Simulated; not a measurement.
# SbIn, a composed functional: a self-consistent calculation at fixed positions

Program: an electronic-structure code (development build), plane waves with its own PAW datasets. The cell matches entry 1538889 of the Crystallography Open Database, at 0.968 times its volume per atom.

## Input

Lengths are in Å, energies in eV and positions fractional. Keys for the starting density, mixing and convergence are left out.

```yaml
crystal:
  lattice:
    - [0.0, 3.2002247, 3.2002247]
    - [3.2002247, 0.0, 3.2002247]
    - [3.2002247, 3.2002247, 0.0]
  atoms:
    - { symbol: Sb, position: [0.25, 0.25, 0.25] }
    - { symbol: In, position: [0.0, 0.0, 0.0] }
kpoints:
  mp_grid: { grid: [5, 5, 5], shift: [0.0, 0.0, 0.0] }
magnetization:
  spin_polarized: false
scf:
  occupations: { method: methfessel_paxton, width: 0.2501 }
  lower_state_search: "off"
hamiltonian:
  pseudopotentials: { kind: paw }
  xc: { exchange: r2scan, correlation: pbe }
basis:
  ecutwfc: 500
```

## Result

- Free energy: -12110.6403 eV per cell, -6055.3202 eV per atom (its zero depends on the PAW datasets)
- Energy extrapolated to zero smearing: -12110.6404 eV per cell
- Valence electrons: 28
- k-points at the start of the run: 10
- Spin: not polarised

Electrons near each atom are the smooth valence density's integral over a sphere (radii in Å: Sb 1.40, In 1.40). The spheres may overlap, only waves up to 11 Å⁻¹ are summed, and the values aren't ionic charges.

| Atom | Electrons |
|---|---|
| Sb 1 | 13.25 |
| In 2 | 11.50 |

Long-wave Fourier components of the smooth valence density, as its integral over the cell times exp(-iG·r), in electrons:

| h k l | d, Å | Re | Im |
|---|---|---|---|
| 0 0 1 | 3.695 | 8.84 | -10.4 |
| 0 1 0 | 3.695 | 8.84 | -10.4 |
| 1 0 0 | 3.695 | 8.84 | -10.4 |
| 1 1 1 | 3.695 | 8.84 | 10.4 |
| 0 1 1 | 3.200 | -1.41 | 0.00 |
| 1 0 1 | 3.200 | -1.41 | 0.00 |
| 1 1 0 | 3.200 | -1.41 | 0.00 |
| 0 1 -1 | 2.263 | 12.3 | 0.00 |
| 1 0 -1 | 2.263 | 12.3 | 0.00 |
| 1 1 2 | 2.263 | 12.3 | 0.00 |
| 1 2 1 | 2.263 | 12.3 | 0.00 |
| 1 -1 0 | 2.263 | 12.3 | 0.00 |
| 2 1 1 | 2.263 | 12.3 | 0.00 |
| 0 1 2 | 1.930 | 4.47 | 5.52 |

This state isn't known to be the ground state.
